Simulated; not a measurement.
# Sn2Y2Au2, HSE06: a self-consistent calculation at fixed positions

Program: an electronic-structure code (development build), plane waves with its own PAW datasets. The cell matches entry 1510305 of the Crystallography Open Database, at 1.012 times its volume per atom.

## Input

Lengths are in Å, energies in eV and positions fractional. Keys for the starting density, mixing and convergence are left out.

```yaml
crystal:
  lattice:
    - [2.326636, 4.029851, 0.0]
    - [-2.326636, 4.029851, 0.0]
    - [0.0, 0.0, 7.400865]
  atoms:
    - { symbol: Sn, position: [0.6667, 0.6666, 0.47249] }
    - { symbol: Sn, position: [0.3334, 0.3333, 0.97249] }
    - { symbol: "Y", position: [0.0, 0.0, 0.2498] }
    - { symbol: "Y", position: [0.0, 0.0, 0.7498] }
    - { symbol: Au, position: [0.6667, 0.6666, 0.07] }
    - { symbol: Au, position: [0.3334, 0.3333, 0.57] }
kpoints:
  mp_grid: { grid: [3, 3, 1], shift: [0, 0, 0] }
magnetization:
  spin_polarized: false
scf:
  occupations: { method: fermi_dirac }
hamiltonian:
  pseudopotentials: { kind: paw }
  xc: hse06
basis:
  ecutwfc: 420
```

## Result

The hybrid ran on the mesh above. Its free energy and density were then corrected to a 5×5×3 mesh, by adding the change that a PBE run showed between the two meshes.

- Free energy: -46068.9982 eV per cell, -7678.1664 eV per atom (its zero depends on the PAW datasets)
- Valence electrons: 88
- k-points at the start of the run: 4
- Spin: not polarised

Electrons near each atom are the smooth valence density's integral over a sphere (radii in Å: Sn 1.40, Y 1.40, Au 1.40). The spheres may overlap, only waves up to 11 Å⁻¹ are summed, and the values aren't ionic charges.

| Atom | Electrons |
|---|---|
| Sn 1 | 12.39 |
| Sn 2 | 12.39 |
| Y 3 | 8.81 |
| Y 4 | 8.81 |
| Au 5 | 18.00 |
| Au 6 | 18.00 |

Long-wave Fourier components of the smooth valence density, as its integral over the cell times exp(-iG·r), in electrons:

| h k l | d, Å | Re | Im |
|---|---|---|---|
| 0 1 0 | 4.030 | -10.7 | -0.01 |
| 1 0 0 | 4.030 | -10.7 | 0.01 |
| 1 1 0 | 4.030 | -10.7 | 0.00 |
| 0 0 2 | 3.700 | 22.7 | -14.7 |
| 0 1 1 | 3.539 | 12.6 | 5.06 |
| 0 1 -1 | 3.539 | -12.6 | 5.05 |
| 1 0 1 | 3.539 | 12.6 | 5.05 |
| 1 0 -1 | 3.539 | -12.6 | 5.06 |
| 1 1 1 | 3.539 | -12.6 | -5.05 |
| 1 1 -1 | 3.539 | 12.6 | -5.05 |
| 0 1 2 | 2.726 | -23.0 | 5.62 |
| 0 1 -2 | 2.726 | -23.0 | -5.62 |
| 1 0 2 | 2.726 | -23.0 | 5.62 |
| 1 0 -2 | 2.726 | -23.0 | -5.62 |

This state isn't known to be the ground state.
